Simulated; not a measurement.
# O7Be4Te, r2SCAN: a self-consistent calculation at fixed positions

Program: an electronic-structure code (development build), plane waves with its own PAW datasets. The cell is strained, with displaced atoms. It was generated, and needn't be a real material.

## Input

Lengths are in Å, energies in eV and positions fractional. Keys for the starting density, mixing and convergence are left out.

```yaml
crystal:
  lattice:
    - [0.140716, 3.788643, 3.813831]
    - [3.677462, 0.024666, 3.929881]
    - [3.603625, 3.830855, 0.098504]
  atoms:
    - { symbol: O, position: [0.81337, 0.717011, 0.715499] }
    - { symbol: O, position: [0.776346, 0.228103, 0.230629] }
    - { symbol: O, position: [0.729325, 0.265916, 0.692326] }
    - { symbol: O, position: [0.268496, 0.756684, 0.739651] }
    - { symbol: O, position: [0.256051, 0.763372, 0.225419] }
    - { symbol: O, position: [0.718816, 0.73711, 0.278341] }
    - { symbol: O, position: [0.276342, 0.243057, 0.737146] }
    - { symbol: Be, position: [0.639408, 0.645562, 0.604609] }
    - { symbol: Be, position: [0.125834, 0.616583, 0.648748] }
    - { symbol: Be, position: [0.584923, 0.642216, 0.138981] }
    - { symbol: Be, position: [0.627336, 0.088597, 0.66407] }
    - { symbol: Te, position: [0.979085, 0.987698, 0.015182] }
kpoints:
  mp_grid: { grid: [4, 4, 4], shift: [0.5, 0.5, 0.5] }
magnetization:
  spin_polarized: false
scf:
  occupations: { method: fermi_dirac }
  lower_state_search: "off"
hamiltonian:
  pseudopotentials: { kind: paw }
  xc: r2scan
basis:
  ecutwfc: 500
```

## Result

- Free energy: -11352.8134 eV per cell, -946.0678 eV per atom (its zero depends on the PAW datasets)
- Energy extrapolated to zero smearing: -11352.8134 eV per cell
- Valence electrons: 66
- k-points at the start of the run: 32
- Spin: not polarised

Electrons near each atom are the smooth valence density's integral over a sphere (radii in Å: O 0.95, Be 1.31, Te 1.40). The spheres may overlap, only waves up to 11 Å⁻¹ are summed, and the values aren't ionic charges.

| Atom | Electrons |
|---|---|
| O 1 | 6.09 |
| O 2 | 6.08 |
| O 3 | 5.88 |
| O 4 | 6.01 |
| O 5 | 6.05 |
| O 6 | 6.00 |
| O 7 | 5.92 |
| Be 8 | 5.78 |
| Be 9 | 5.45 |
| Be 10 | 4.75 |
| Be 11 | 5.60 |
| Te 12 | 15.91 |

Long-wave Fourier components of the smooth valence density, as the integral over the cell of the density times exp(-iG·r), in electrons:

| h k l | d, Å | Re | Im |
|---|---|---|---|
| 1 1 1 | 4.405 | 8.72 | -5.89 |
| 0 1 0 | 4.364 | 10.1 | 7.64 |
| 0 0 1 | 4.247 | 6.91 | 5.40 |
| 1 0 0 | 4.183 | 9.42 | 7.30 |
| 1 1 0 | 3.818 | 15.5 | 1.04 |
| 1 0 1 | 3.797 | 16.2 | -2.56 |
| 0 1 1 | 3.565 | 15.7 | -1.88 |
| 0 1 -1 | 2.699 | 4.57 | 2.79 |
| 2 1 1 | 2.685 | 4.11 | -2.94 |
| 1 2 1 | 2.685 | 3.78 | 2.38 |
| 1 1 2 | 2.623 | 5.08 | -3.68 |
| 1 -1 0 | 2.576 | 3.31 | -1.64 |
| 1 0 -1 | 2.533 | 3.34 | -1.08 |
| 2 2 1 | 2.326 | 9.14 | 5.40 |

This state isn't known to be the ground state.
